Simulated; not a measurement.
# Hg10Pd4, a composed functional: a self-consistent calculation at fixed positions

Program: an electronic-structure code (development build), plane waves with its own PAW datasets. The cell is strained, with displaced atoms. It was generated, and needn't be a real material.

## Input

Lengths are in Å, energies in eV and positions fractional. Keys for the starting density, mixing and convergence are left out.

```yaml
crystal:
  lattice:
    - [9.183938, -0.082588, 0.055863]
    - [-0.082588, 9.377104, 0.057606]
    - [0.017893, 0.018451, 2.934486]
  atoms:
    - { symbol: Hg, position: [0.032928, 0.221587, 0.015841] }
    - { symbol: Hg, position: [0.777907, 0.026141, 0.009939] }
    - { symbol: Hg, position: [0.962314, 0.778283, 0.995017] }
    - { symbol: Hg, position: [0.213258, 0.951495, 0.008413] }
    - { symbol: Hg, position: [0.531746, 0.2755, 0.970985] }
    - { symbol: Hg, position: [0.276216, 0.459374, 0.98877] }
    - { symbol: Hg, position: [0.47012, 0.730649, 0.011562] }
    - { symbol: Hg, position: [0.704324, 0.543968, 0.984767] }
    - { symbol: Pd, position: [0.223178, 0.704062, 0.469904] }
    - { symbol: Pd, position: [0.295111, 0.211201, 0.509126] }
    - { symbol: Pd, position: [0.805026, 0.288352, 0.519827] }
    - { symbol: Pd, position: [0.719998, 0.778786, 0.529799] }
    - { symbol: Hg, position: [0.999747, 0.500044, 0.006808] }
    - { symbol: Hg, position: [0.49857, 0.995096, 0.976852] }
kpoints:
  mp_grid: { grid: [2, 2, 6], shift: [0.0, 0.5, 0.5] }
magnetization:
  spin_polarized: false
scf:
  occupations: { method: fermi_dirac, width: 0.0406 }
  lower_state_search: "off"
hamiltonian:
  pseudopotentials: { kind: paw }
  xc: { exchange: { slater: 0.48, rpw86: 0.52 }, correlation: pbe }
basis:
  ecutwfc: 420
```

## Result

- Free energy: -164344.4159 eV per cell, -11738.8868 eV per atom (its zero depends on the PAW datasets)
- Energy extrapolated to zero smearing: -164344.3978 eV per cell
- Valence electrons: 272
- k-points at the start of the run: 12
- Spin: not polarised

Electrons near each atom are the smooth valence density's integral over a sphere (radii in Å: Hg 1.40, Pd 1.40). The spheres may overlap, only waves up to 11 Å⁻¹ are summed, and the values aren't ionic charges.

| Atom | Electrons |
|---|---|
| Hg 1 | 18.79 |
| Hg 2 | 18.75 |
| Hg 3 | 18.80 |
| Hg 4 | 18.75 |
| Hg 5 | 18.76 |
| Hg 6 | 18.78 |
| Hg 7 | 18.87 |
| Hg 8 | 18.76 |
| Pd 9 | 17.41 |
| Pd 10 | 17.38 |
| Pd 11 | 17.35 |
| Pd 12 | 17.53 |
| Hg 13 | 18.84 |
| Hg 14 | 18.91 |

Long-wave Fourier components of the smooth valence density, as its integral over the cell times exp(-iG·r), in electrons:

| h k l | d, Å | Re | Im |
|---|---|---|---|
| 0 1 0 | 9.375 | -0.16 | 3.66 |
| 1 0 0 | 9.182 | -0.37 | -0.07 |
| 1 -1 0 | 6.620 | -11.1 | 3.14 |
| 1 1 0 | 6.502 | -16.2 | -0.95 |
| 0 2 0 | 4.688 | -25.4 | 2.69 |
| 2 0 0 | 4.591 | -18.9 | 2.74 |
| 1 -2 0 | 4.206 | 0.69 | -2.31 |
| 2 -1 0 | 4.153 | -6.59 | 7.51 |
| 1 2 0 | 4.145 | -0.41 | 1.55 |
| 2 1 0 | 4.094 | 8.93 | -2.29 |
| 2 -2 0 | 3.310 | -20.2 | -9.73 |
| 2 2 0 | 3.251 | -26.7 | -7.07 |
| 0 3 0 | 3.125 | 1.48 | 5.14 |
| 3 0 0 | 3.061 | -0.76 | 4.85 |

This state isn't known to be the ground state.
